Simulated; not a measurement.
# Al2Br4Rb2, r2SCAN: a self-consistent calculation at fixed positions

Program: an electronic-structure code (development build), plane waves with its own PAW datasets. The cell is a known structure type with other elements put in, at an estimated volume. It was generated, and needn't be a real material.

## Input

Lengths are in Å, energies in eV and positions fractional. Keys for the starting density, mixing and convergence are left out.

```yaml
crystal:
  lattice:
    - [0.0, 4.375364, 0.0]
    - [7.579687, -2.187682, 0.0]
    - [0.0, 0.0, -7.673932]
  atoms:
    - { symbol: Al, position: [0.1029, 0.2058, 0.25] }
    - { symbol: Al, position: [0.8971, 0.7942, 0.75] }
    - { symbol: Br, position: [0.0, 0.0, 0.0] }
    - { symbol: Br, position: [0.0, 0.0, 0.5] }
    - { symbol: Br, position: [0.3038, 0.6076, 0.75] }
    - { symbol: Br, position: [0.6962, 0.3924, 0.25] }
    - { symbol: Rb, position: [0.6271, 0.2542, 0.75] }
    - { symbol: Rb, position: [0.3729, 0.7458, 0.25] }
kpoints:
  mp_grid: { grid: [4, 3, 3], shift: [0.0, 0.5, 0.5] }
magnetization:
  spin_polarized: false
scf:
  occupations: { method: fermi_dirac, width: 0.0938 }
  lower_state_search: "off"
hamiltonian:
  pseudopotentials: { kind: paw }
  xc: r2scan
basis:
  ecutwfc: 500
```

## Result

- Free energy: -18813.6073 eV per cell, -2351.7009 eV per atom (its zero depends on the PAW datasets)
- Energy extrapolated to zero smearing: -18813.5629 eV per cell
- Valence electrons: 52
- k-points at the start of the run: 14
- Spin: not polarised

Electrons near each atom are the smooth valence density's integral over a sphere (radii in Å: Al 1.40, Br 1.40, Rb 1.40). The spheres may overlap, only waves up to 11 Å⁻¹ are summed, and the values aren't ionic charges.

| Atom | Electrons |
|---|---|
| Al 1 | 2.10 |
| Al 2 | 2.10 |
| Br 3 | 6.23 |
| Br 4 | 6.23 |
| Br 5 | 6.14 |
| Br 6 | 6.14 |
| Rb 7 | 7.46 |
| Rb 8 | 7.46 |

Long-wave Fourier components of the smooth valence density, as its integral over the cell times exp(-iG·r), in electrons:

| h k l | d, Å | Re | Im |
|---|---|---|---|
| 0 1 0 | 7.580 | 3.40 | 0.00 |
| 0 1 1 | 5.393 | 3.20 | 0.00 |
| 0 1 -1 | 5.393 | -3.20 | 0.00 |
| 0 0 2 | 3.837 | -12.8 | 0.00 |
| 0 2 0 | 3.790 | -2.42 | 0.00 |
| 1 0 1 | 3.687 | -1.25 | 0.00 |
| 1 0 -1 | 3.687 | 1.25 | 0.00 |
| 1 -1 1 | 3.687 | 1.25 | 0.00 |
| 1 -1 -1 | 3.687 | -1.25 | 0.00 |
| 0 1 2 | 3.423 | 12.5 | 0.00 |
| 0 1 -2 | 3.423 | 12.5 | 0.00 |
| 0 2 1 | 3.398 | 5.66 | 0.00 |
| 0 2 -1 | 3.398 | -5.66 | 0.00 |
| 1 1 0 | 3.308 | 18.8 | 0.00 |

This state isn't known to be the ground state.
